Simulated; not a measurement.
# HoSi2MnPt, a composed functional: a self-consistent calculation at fixed positions

Program: an electronic-structure code (development build), plane waves with its own PAW datasets. The cell is a crystal's, with a point defect. It was generated, and needn't be a real material.

## Input

Lengths are in Å, energies in eV and positions fractional. Keys for the starting density, mixing and convergence are left out.

```yaml
crystal:
  lattice:
    - [-0.016949, 4.086966, -0.009235]
    - [4.208579, -0.016949, -0.022606]
    - [2.122609, 2.045954, -5.127923]
  atoms:
    - { symbol: Ho, position: [0.0083, 0.011478, 0.999313] }
    - { symbol: Si, position: [0.352934, 0.389649, 0.257355] }
    - { symbol: Si, position: [0.611359, 0.633068, 0.755721] }
    - { symbol: Mn, position: [0.727144, 0.22445, 0.525089] }
    - { symbol: Pt, position: [0.25847, 0.762446, 0.515485] }
kpoints:
  mp_grid: { grid: [5, 5, 4], shift: [0.5, 0.5, 0.5] }
magnetization:
  spin_polarized: false
scf:
  occupations: { method: fermi_dirac, width: 0.0188 }
  lower_state_search: standard
hamiltonian:
  pseudopotentials: { kind: paw }
  xc: { exchange: r2scan, correlation: pbesol }
basis:
  ecutwfc: 500
```

## Result

- Free energy: -29082.8664 eV per cell, -5816.5733 eV per atom (its zero depends on the PAW datasets)
- Energy extrapolated to zero smearing: -29082.8466 eV per cell
- Valence electrons: 62
- k-points at the start of the run: 50
- Spin: not polarised

Electrons near each atom are the smooth valence density's integral over a sphere (radii in Å: Ho 1.40, Si 1.40, Mn 1.40, Pt 1.40). The spheres may overlap, only waves up to 11 Å⁻¹ are summed, and the values aren't ionic charges.

| Atom | Electrons |
|---|---|
| Ho 1 | 18.82 |
| Si 2 | 3.61 |
| Si 3 | 3.85 |
| Mn 4 | 14.68 |
| Pt 5 | 17.27 |

Long-wave Fourier components of the smooth valence density, as its integral over the cell times exp(-iG·r), in electrons:

| h k l | d, Å | Re | Im |
|---|---|---|---|
| 0 0 1 | 5.112 | -10.4 | 3.61 |
| 0 1 1 | 3.906 | 10.7 | -1.81 |
| 0 1 0 | 3.877 | 15.9 | 0.41 |
| 1 0 1 | 3.801 | 14.7 | 0.07 |
| 1 0 0 | 3.789 | 10.6 | -2.35 |
| 1 -1 0 | 2.944 | -5.68 | 0.59 |
| 1 1 1 | 2.920 | -5.34 | -0.67 |
| 0 1 2 | 2.662 | 14.5 | -1.16 |
| 0 1 -1 | 2.635 | 10.4 | -1.49 |
| 1 0 2 | 2.623 | 12.5 | -0.36 |
| 1 0 -1 | 2.612 | 15.5 | -0.14 |
| 0 0 2 | 2.556 | 28.4 | -4.44 |
| 1 -1 -1 | 2.556 | 30.3 | 2.58 |
| 1 1 2 | 2.547 | 29.8 | -4.42 |

This state isn't known to be the ground state.
